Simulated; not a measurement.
# Au4Eu2Si4, PBE: a self-consistent calculation at fixed positions

Program: an electronic-structure code (development build), plane waves with its own PAW datasets. The cell is a slab in vacuum. It was generated, and needn't be a real material.

## Input

Lengths are in Å, energies in eV and positions fractional. Keys for the starting density, mixing and convergence are left out.

```yaml
crystal:
  lattice:
    - [4.210116, 0.0, 0.0]
    - [-0.033733, 4.176695, 0.0]
    - [0.0, 0.0, 21.766516]
  atoms:
    - { symbol: Au, position: [0.100968, 0.458927, 0.085413] }
    - { symbol: Au, position: [0.543828, 0.948227, 0.310946] }
    - { symbol: Au, position: [0.541484, 0.883271, 0.080255] }
    - { symbol: Au, position: [0.070782, 0.394847, 0.304393] }
    - { symbol: Eu, position: [0.605463, 0.382605, 0.188882] }
    - { symbol: Eu, position: [0.064955, 0.953798, 0.422158] }
    - { symbol: Si, position: [0.564718, 0.433319, 0.033068] }
    - { symbol: Si, position: [0.088625, 0.965533, 0.255925] }
    - { symbol: Si, position: [0.078658, 0.886853, 0.155927] }
    - { symbol: Si, position: [0.58378, 0.432352, 0.372146] }
kpoints:
  mp_grid: { grid: [4, 4, 1], shift: [0.0, 0.0, 0.0] }
magnetization:
  spin_polarized: false
scf:
  occupations: { method: fermi_dirac }
  lower_state_search: "off"
hamiltonian:
  pseudopotentials: { kind: paw }
  xc: pbe
basis:
  ecutwfc: 420
```

## Result

- Free energy: -72659.4594 eV per cell, -7265.9459 eV per atom (its zero depends on the PAW datasets)
- Energy extrapolated to zero smearing: -72658.5583 eV per cell
- Valence electrons: 126
- k-points at the start of the run: 10
- Spin: not polarised

Electrons near each atom are the smooth valence density's integral over a sphere (radii in Å: Au 1.40, Eu 1.40, Si 1.40). The spheres may overlap, only waves up to 11 Å⁻¹ are summed, and the values aren't ionic charges.

| Atom | Electrons |
|---|---|
| Au 1 | 18.26 |
| Au 2 | 18.27 |
| Au 3 | 18.27 |
| Au 4 | 18.33 |
| Eu 5 | 14.85 |
| Eu 6 | 14.75 |
| Si 7 | 3.97 |
| Si 8 | 4.52 |
| Si 9 | 3.74 |
| Si 10 | 3.53 |

Long-wave Fourier components of the smooth valence density, as its integral over the cell times exp(-iG·r), in electrons:

| h k l | d, Å | Re | Im |
|---|---|---|---|
| 0 0 1 | 21.767 | 14.0 | -88.1 |
| 0 0 2 | 10.883 | -13.3 | -5.96 |
| 0 0 3 | 7.255 | 18.0 | -28.9 |
| 0 0 4 | 5.442 | -16.9 | -34.1 |
| 0 0 5 | 4.353 | -29.9 | -12.1 |
| 1 0 0 | 4.210 | -1.85 | -4.69 |
| 0 1 0 | 4.177 | 1.43 | -2.94 |
| 1 0 1 | 4.133 | -15.4 | 6.51 |
| 1 0 -1 | 4.133 | -13.2 | -0.44 |
| 0 1 1 | 4.102 | -23.5 | 2.36 |
| 0 1 -1 | 4.102 | -10.5 | -0.25 |
| 1 0 2 | 3.926 | 11.3 | 7.33 |
| 1 0 -2 | 3.926 | 2.47 | -19.1 |
| 0 1 2 | 3.899 | 7.06 | 31.2 |

This state isn't known to be the ground state.
